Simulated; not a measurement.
# SrBa3O, PBE: a self-consistent calculation at fixed positions

Program: an electronic-structure code (development build), plane waves with its own PAW datasets. The cell is a known structure type with other elements put in, at an estimated volume. It was generated, and needn't be a real material.

## Input

Lengths are in Å, energies in eV and positions fractional. Keys for the starting density, mixing and convergence are left out.

```yaml
crystal:
  lattice:
    - [5.576669, 0.0, 0.0]
    - [0.0, 5.576669, 0.0]
    - [0.0, 0.0, 5.576669]
  atoms:
    - { symbol: Sr, position: [0.5, 0.5, 0.5] }
    - { symbol: Ba, position: [0.5, 0.0, 0.0] }
    - { symbol: Ba, position: [0.0, 0.5, 0.0] }
    - { symbol: Ba, position: [0.0, 0.0, 0.5] }
    - { symbol: O, position: [0.0, 0.0, 0.0] }
kpoints:
  mp_grid: { grid: [3, 3, 3], shift: [0.5, 0.5, 0.5] }
magnetization:
  spin_polarized: false
scf:
  occupations: { method: fermi_dirac }
  lower_state_search: "off"
hamiltonian:
  pseudopotentials: { kind: paw }
  xc: pbe
basis:
  ecutwfc: 420
```

## Result

- Free energy: -21961.9109 eV per cell, -4392.3822 eV per atom (its zero depends on the PAW datasets)
- Energy extrapolated to zero smearing: -21961.7854 eV per cell
- Valence electrons: 46
- k-points at the start of the run: 4
- Spin: not polarised

Electrons near each atom are the smooth valence density's integral over a sphere (radii in Å: Sr 1.40, Ba 1.40, O 0.95). The spheres may overlap, only waves up to 11 Å⁻¹ are summed, and the values aren't ionic charges.

| Atom | Electrons |
|---|---|
| Sr 1 | 8.06 |
| Ba 2 | 7.42 |
| Ba 3 | 7.42 |
| Ba 4 | 7.42 |
| O 5 | 5.56 |

Long-wave Fourier components of the smooth valence density, as its integral over the cell times exp(-iG·r), in electrons:

| h k l | d, Å | Re | Im |
|---|---|---|---|
| 0 0 1 | 5.577 | 5.05 | 0.00 |
| 0 1 0 | 5.577 | 5.05 | 0.00 |
| 1 0 0 | 5.577 | 5.05 | 0.00 |
| 0 1 1 | 3.943 | 6.10 | 0.00 |
| 0 1 -1 | 3.943 | 6.10 | 0.00 |
| 1 0 1 | 3.943 | 6.10 | 0.00 |
| 1 0 -1 | 3.943 | 6.10 | 0.00 |
| 1 1 0 | 3.943 | 6.10 | 0.00 |
| 1 -1 0 | 3.943 | 6.10 | 0.00 |
| 1 1 1 | 3.220 | -11.6 | 0.00 |
| 1 1 -1 | 3.220 | -11.6 | 0.00 |
| 1 -1 1 | 3.220 | -11.6 | 0.00 |
| 1 -1 -1 | 3.220 | -11.6 | 0.00 |
| 0 0 2 | 2.788 | 17.6 | 0.00 |

This state isn't known to be the ground state.
